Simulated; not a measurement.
# SnTl2As2Se5, revPBE: a self-consistent calculation at fixed positions

Program: an electronic-structure code (development build), plane waves with its own PAW datasets. The cell is a crystal's, with a point defect. It was generated, and needn't be a real material.

## Input

Lengths are in Å, energies in eV and positions fractional. Keys for the starting density, mixing and convergence are left out.

```yaml
crystal:
  lattice:
    - [6.787952, 0.036562, 0.031102]
    - [-3.362312, 5.824566, -0.144636]
    - [0.033355, -0.159854, 7.43211]
  atoms:
    - { symbol: Sn, position: [0.998559, 0.996074, 0.002654] }
    - { symbol: Tl, position: [0.337693, 0.672552, 0.38903] }
    - { symbol: Tl, position: [0.676263, 0.333004, 0.615077] }
    - { symbol: As, position: [0.327172, 0.668915, 0.919621] }
    - { symbol: As, position: [0.676023, 0.339752, 0.079248] }
    - { symbol: Se, position: [0.670261, 0.872385, 0.77229] }
    - { symbol: Se, position: [0.13006, 0.798253, 0.770195] }
    - { symbol: Se, position: [0.797569, 0.663884, 0.223146] }
    - { symbol: Se, position: [0.337095, 0.13079, 0.229892] }
    - { symbol: Se, position: [0.873988, 0.190271, 0.231438] }
kpoints:
  mp_grid: { grid: [3, 3, 3], shift: [0.0, 0.5, 0.0] }
magnetization:
  spin_polarized: false
scf:
  occupations: { method: fermi_dirac }
  lower_state_search: "off"
hamiltonian:
  pseudopotentials: { kind: paw }
  xc: revpbe
basis:
  ecutwfc: 420
```

## Result

- Free energy: -66028.1600 eV per cell, -6602.8160 eV per atom (its zero depends on the PAW datasets)
- Energy extrapolated to zero smearing: -66028.1513 eV per cell
- Valence electrons: 150
- k-points at the start of the run: 14
- Spin: not polarised

Electrons near each atom are the smooth valence density's integral over a sphere (radii in Å: Sn 1.40, Tl 1.40, As 1.40, Se 1.40). The spheres may overlap, only waves up to 11 Å⁻¹ are summed, and the values aren't ionic charges.

| Atom | Electrons |
|---|---|
| Sn 1 | 12.43 |
| Tl 2 | 11.13 |
| Tl 3 | 11.13 |
| As 4 | 14.11 |
| As 5 | 14.38 |
| Se 6 | 15.09 |
| Se 7 | 15.16 |
| Se 8 | 15.27 |
| Se 9 | 15.10 |
| Se 10 | 15.14 |

Long-wave Fourier components of the smooth valence density, as its integral over the cell times exp(-iG·r), in electrons:

| h k l | d, Å | Re | Im |
|---|---|---|---|
| 0 0 1 | 7.426 | 29.5 | -14.6 |
| 1 0 0 | 5.897 | -1.07 | 14.3 |
| 1 -1 0 | 5.840 | -8.83 | -10.1 |
| 0 1 0 | 5.838 | 9.70 | 13.3 |
| 0 1 -1 | 4.690 | 41.4 | -3.36 |
| 1 -1 1 | 4.659 | -2.94 | -12.7 |
| 1 0 -1 | 4.649 | 0.78 | 5.76 |
| 1 0 1 | 4.587 | 17.3 | -1.28 |
| 1 -1 -1 | 4.525 | 18.7 | 8.10 |
| 0 1 1 | 4.495 | -23.1 | 8.21 |
| 0 0 2 | 3.713 | -35.0 | -3.72 |
| 2 -1 0 | 3.394 | 11.4 | 6.10 |
| 1 1 0 | 3.393 | 32.9 | -2.97 |
| 1 -2 0 | 3.360 | 31.7 | 0.07 |

This state isn't known to be the ground state.
